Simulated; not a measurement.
# Fe4C4O12, PBE +U: a self-consistent calculation at fixed positions

Program: an electronic-structure code (development build), plane waves with its own PAW datasets. The cell matches entry 2104757 of the Crystallography Open Database, at 1.019 times its volume per atom.

## Input

Lengths are in Å, energies in eV and positions fractional. Keys for the starting density, mixing and convergence are left out.

```yaml
crystal:
  lattice:
    - [0.0, 2.72244428, 10.31869732]
    - [-2.35771909, -1.3612322, 10.31869732]
    - [2.35771909, -1.3612322, 10.31869732]
  atoms:
    - { symbol: Fe, position: [0.0, 0.0, 0.0], spin: 4.0 }
    - { symbol: Fe, position: [0.5, 0.5, 0.5], spin: 4.0 }
    - { symbol: Fe, position: [0.25, 0.25, 0.25], spin: -4.0 }
    - { symbol: Fe, position: [0.75, 0.75, 0.75], spin: -4.0 }
    - { symbol: C, position: [0.125, 0.125, 0.125] }
    - { symbol: C, position: [0.625, 0.625, 0.625] }
    - { symbol: C, position: [0.375, 0.375, 0.375] }
    - { symbol: C, position: [0.875, 0.875, 0.875] }
    - { symbol: O, position: [0.125, 0.85073, 0.39927] }
    - { symbol: O, position: [0.625, 0.35073, 0.89927] }
    - { symbol: O, position: [0.39927, 0.125, 0.85073] }
    - { symbol: O, position: [0.89927, 0.625, 0.35073] }
    - { symbol: O, position: [0.35073, 0.89927, 0.625] }
    - { symbol: O, position: [0.85073, 0.39927, 0.125] }
    - { symbol: O, position: [0.375, 0.64927, 0.10073] }
    - { symbol: O, position: [0.875, 0.14927, 0.60073] }
    - { symbol: O, position: [0.10073, 0.375, 0.64927] }
    - { symbol: O, position: [0.60073, 0.875, 0.14927] }
    - { symbol: O, position: [0.14927, 0.60073, 0.875] }
    - { symbol: O, position: [0.64927, 0.10073, 0.375] }
kpoints:
  mp_grid: { grid: [5, 5, 5], shift: [0.5, 0.5, 0.5] }
magnetization:
  spin_polarized: true
scf:
  occupations: { method: gaussian, width: 0.0333 }
hamiltonian:
  pseudopotentials: { kind: paw }
  xc: pbe
  hubbard:
    projectors: all-electron-ortho-atomic
    sites: [{ species: Fe, l: d, u_eff: 4.93 }]
basis:
  ecutwfc: 420
```

## Result

- Free energy: -25725.8271 eV per cell, -1286.2914 eV per atom (its zero depends on the PAW datasets)
- Energy extrapolated to zero smearing: -25725.8271 eV per cell
- Valence electrons: 152
- k-points at the start of the run: 63 (the crystal's symmetry wasn't imposed)
- Spin: collinear
- Total spin moment of the cell: about 0.0 μB

Electrons near each atom are the smooth valence density's integral over a sphere (radii in Å: Fe 1.40, C 1.06, O 0.95). The spheres may overlap, only waves up to 11 Å⁻¹ are summed, and the values aren't ionic charges. The spin moments are the program's own, from other spheres that don't overlap.

| Atom | Electrons | Spin moment, μB |
|---|---|---|
| Fe 1 | 15.20 | 3.50 |
| Fe 2 | 15.20 | 3.50 |
| Fe 3 | 15.20 | -3.50 |
| Fe 4 | 15.20 | -3.50 |
| C 5 | 5.88 | 0.00 |
| C 6 | 5.88 | 0.00 |
| C 7 | 5.88 | 0.00 |
| C 8 | 5.88 | 0.00 |
| O 9 | 5.97 | 0.00 |
| O 10 | 5.97 | 0.00 |
| O 11 | 5.98 | 0.00 |
| O 12 | 5.98 | 0.00 |
| O 13 | 5.97 | 0.00 |
| O 14 | 5.97 | 0.00 |
| O 15 | 5.97 | 0.00 |
| O 16 | 5.97 | 0.00 |
| O 17 | 5.98 | 0.00 |
| O 18 | 5.98 | 0.00 |
| O 19 | 5.97 | 0.00 |
| O 20 | 5.97 | 0.00 |

Long-wave Fourier components of the smooth valence density, as its integral over the cell times exp(-iG·r), in electrons:

| h k l | d, Å | Re | Im |
|---|---|---|---|
| 1 1 0 | 3.949 | 0.05 | 0.00 |
| 0 1 1 | 3.949 | -0.05 | 0.00 |
| 1 1 2 | 3.612 | 26.0 | 0.00 |
| 1 2 1 | 3.612 | 25.9 | 0.00 |
| 2 1 1 | 3.612 | 26.0 | 0.00 |
| 3 2 3 | 2.809 | 62.8 | 0.00 |
| 3 3 2 | 2.809 | 62.8 | 0.00 |
| 2 3 3 | 2.809 | 62.8 | 0.00 |
| 4 4 4 | 2.580 | -13.3 | 0.00 |
| 3 3 4 | 2.467 | -0.35 | 0.00 |
| 4 3 3 | 2.467 | 0.35 | 0.00 |
| 0 1 -1 | 2.358 | 25.8 | 0.00 |
| 1 0 -1 | 2.358 | 25.9 | 0.00 |
| 1 -1 0 | 2.358 | 25.8 | 0.00 |

This state isn't known to be the ground state.
